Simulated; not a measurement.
# NbH2, a composed functional: a self-consistent calculation at fixed positions

Program: an electronic-structure code (development build), plane waves with its own PAW datasets. The cell matches entry 9009022 of the Crystallography Open Database, at 0.991 times its volume per atom.

## Input

Lengths are in Å, energies in eV and positions fractional. Keys for the starting density, mixing and convergence are left out.

```yaml
crystal:
  lattice:
    - [0.0, 2.274798, 2.274798]
    - [2.274798, 0.0, 2.274798]
    - [2.274798, 2.274798, 0.0]
  atoms:
    - { symbol: Nb, position: [0.0, 0.0, 0.0] }
    - { symbol: H, position: [0.25, 0.25, 0.25] }
    - { symbol: H, position: [0.75, 0.75, 0.75] }
kpoints:
  mp_grid: { grid: [7, 7, 7], shift: [0.0, 0.0, 0.0] }
magnetization:
  spin_polarized: false
scf:
  occupations: { method: gaussian, width: 0.0543 }
  lower_state_search: "off"
hamiltonian:
  pseudopotentials: { kind: paw }
  xc: { exchange: r2scan, correlation: pbesol }
basis:
  ecutwfc: 500
```

## Result

- Free energy: -4603.9229 eV per cell, -1534.6410 eV per atom (its zero depends on the PAW datasets)
- Energy extrapolated to zero smearing: -4603.9209 eV per cell
- Valence electrons: 15
- k-points at the start of the run: 20
- Spin: not polarised

Electrons near each atom are the smooth valence density's integral over a sphere (radii in Å: Nb 1.40, H 0.66). The spheres may overlap, only waves up to 11 Å⁻¹ are summed, and the values aren't ionic charges.

| Atom | Electrons |
|---|---|
| Nb 1 | 11.50 |
| H 2 | 0.78 |
| H 3 | 0.78 |

Long-wave Fourier components of the smooth valence density, as its integral over the cell times exp(-iG·r), in electrons:

| h k l | d, Å | Re | Im |
|---|---|---|---|
| 0 0 1 | 2.627 | 5.73 | 0.00 |
| 0 1 0 | 2.627 | 5.73 | 0.00 |
| 1 0 0 | 2.627 | 5.73 | 0.00 |
| 1 1 1 | 2.627 | 5.73 | 0.00 |
| 0 1 1 | 2.275 | 3.57 | 0.00 |
| 1 0 1 | 2.275 | 3.57 | 0.00 |
| 1 1 0 | 2.275 | 3.57 | 0.00 |
| 0 1 -1 | 1.609 | 2.90 | 0.00 |
| 1 0 -1 | 1.609 | 2.90 | 0.00 |
| 1 1 2 | 1.609 | 2.90 | 0.00 |
| 1 2 1 | 1.609 | 2.90 | 0.00 |
| 1 -1 0 | 1.609 | 2.90 | 0.00 |
| 2 1 1 | 1.609 | 2.90 | 0.00 |
| 0 1 2 | 1.372 | 1.26 | 0.00 |

This state isn't known to be the ground state.
